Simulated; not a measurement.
# Rh4Tb2, a composed functional: a self-consistent calculation at fixed positions

Program: an electronic-structure code (development build), plane waves with its own PAW datasets. The cell matches entry 1537881 of the Crystallography Open Database, at 0.970 times its volume per atom.

## Input

Lengths are in Å, energies in eV and positions fractional. Keys for the starting density, mixing and convergence are left out.

```yaml
crystal:
  lattice:
    - [0.0, 3.70760275, 3.70760275]
    - [3.70760275, 0.0, 3.70760275]
    - [3.70760275, 3.70760275, 0.0]
  atoms:
    - { symbol: Rh, position: [0.625, 0.625, 0.625] }
    - { symbol: Rh, position: [0.125, 0.625, 0.625] }
    - { symbol: Rh, position: [0.625, 0.625, 0.125] }
    - { symbol: Rh, position: [0.625, 0.125, 0.625] }
    - { symbol: Tb, position: [0.0, 0.0, 0.0] }
    - { symbol: Tb, position: [0.25, 0.25, 0.25] }
kpoints:
  mp_grid: { grid: [4, 4, 4], shift: [0.0, 0.0, 0.0] }
magnetization:
  spin_polarized: false
scf:
  occupations: { method: fermi_dirac }
  lower_state_search: standard
hamiltonian:
  pseudopotentials: { kind: paw }
  xc: { exchange: r2scan, correlation: pbe }
basis:
  ecutwfc: 500
```

## Result

- Free energy: -45563.2326 eV per cell, -7593.8721 eV per atom (its zero depends on the PAW datasets)
- Energy extrapolated to zero smearing: -45563.1164 eV per cell
- Valence electrons: 106
- k-points at the start of the run: 36 (the crystal's symmetry wasn't imposed)
- Spin: not polarised

Electrons near each atom are the smooth valence density's integral over a sphere (radii in Å: Rh 1.40, Tb 1.40). The spheres may overlap, only waves up to 11 Å⁻¹ are summed, and the values aren't ionic charges.

| Atom | Electrons |
|---|---|
| Rh 1 | 16.52 |
| Rh 2 | 16.52 |
| Rh 3 | 16.52 |
| Rh 4 | 16.52 |
| Tb 5 | 16.92 |
| Tb 6 | 16.92 |

Long-wave Fourier components of the smooth valence density, as its integral over the cell times exp(-iG·r), in electrons:

| h k l | d, Å | Re | Im |
|---|---|---|---|
| 0 0 1 | 4.281 | -4.60 | 4.60 |
| 0 1 0 | 4.281 | -4.60 | 4.60 |
| 1 0 0 | 4.281 | -4.60 | 4.60 |
| 1 1 1 | 4.281 | -4.60 | -4.60 |
| 0 1 -1 | 2.622 | 20.5 | 0.00 |
| 1 0 -1 | 2.622 | 20.5 | 0.00 |
| 1 1 2 | 2.622 | 20.5 | 0.00 |
| 1 2 1 | 2.622 | 20.5 | 0.00 |
| 1 -1 0 | 2.622 | 20.5 | 0.00 |
| 2 1 1 | 2.622 | 20.5 | 0.00 |
| 0 1 2 | 2.236 | 19.9 | 19.9 |
| 0 2 1 | 2.236 | 19.9 | 19.9 |
| 1 0 2 | 2.236 | 19.9 | 19.9 |
| 1 1 -1 | 2.236 | 19.9 | -19.9 |

This state isn't known to be the ground state.
